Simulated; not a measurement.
# SnMn3C, revPBE: a self-consistent calculation at fixed positions

Program: an electronic-structure code (development build), plane waves with its own PAW datasets. The cell is a known structure type with other elements put in, at an estimated volume. It was generated, and needn't be a real material.

## Input

Lengths are in Å, energies in eV and positions fractional. Keys for the starting density, mixing and convergence are left out.

```yaml
crystal:
  lattice:
    - [4.095325, 0.0, 0.0]
    - [0.0, 4.095325, 0.0]
    - [0.0, 0.0, 4.095325]
  atoms:
    - { symbol: Sn, position: [0.0, 0.0, 0.0] }
    - { symbol: Mn, position: [0.0, 0.5, 0.5] }
    - { symbol: Mn, position: [0.5, 0.0, 0.5] }
    - { symbol: Mn, position: [0.5, 0.5, 0.0] }
    - { symbol: C, position: [0.5, 0.5, 0.5] }
kpoints:
  mp_grid: { grid: [5, 5, 5], shift: [0.0, 0.0, 0.0] }
magnetization:
  spin_polarized: false
scf:
  occupations: { method: fermi_dirac }
  lower_state_search: "off"
hamiltonian:
  pseudopotentials: { kind: paw }
  xc: revpbe
basis:
  ecutwfc: 420
```

## Result

- Free energy: -17987.4107 eV per cell, -3597.4821 eV per atom (its zero depends on the PAW datasets)
- Energy extrapolated to zero smearing: -17987.2390 eV per cell
- Valence electrons: 63
- k-points at the start of the run: 10
- Spin: not polarised

Electrons near each atom are the smooth valence density's integral over a sphere (radii in Å: Sn 1.40, Mn 1.40, C 1.06). The spheres may overlap, only waves up to 11 Å⁻¹ are summed, and the values aren't ionic charges.

| Atom | Electrons |
|---|---|
| Sn 1 | 12.28 |
| Mn 2 | 14.69 |
| Mn 3 | 14.69 |
| Mn 4 | 14.69 |
| C 5 | 3.94 |

Long-wave Fourier components of the smooth valence density, as its integral over the cell times exp(-iG·r), in electrons:

| h k l | d, Å | Re | Im |
|---|---|---|---|
| 0 0 1 | 4.095 | -5.00 | 0.00 |
| 0 1 0 | 4.095 | -5.00 | 0.00 |
| 1 0 0 | 4.095 | -5.00 | 0.00 |
| 0 1 1 | 2.896 | -0.06 | 0.00 |
| 0 1 -1 | 2.896 | -0.06 | 0.00 |
| 1 0 1 | 2.896 | -0.06 | 0.00 |
| 1 0 -1 | 2.896 | -0.06 | 0.00 |
| 1 1 0 | 2.896 | -0.06 | 0.00 |
| 1 -1 0 | 2.896 | -0.06 | 0.00 |
| 1 1 1 | 2.364 | 30.9 | 0.00 |
| 1 1 -1 | 2.364 | 30.9 | 0.00 |
| 1 -1 1 | 2.364 | 30.9 | 0.00 |
| 1 -1 -1 | 2.364 | 30.9 | 0.00 |
| 0 0 2 | 2.048 | 29.6 | 0.00 |

This state isn't known to be the ground state.
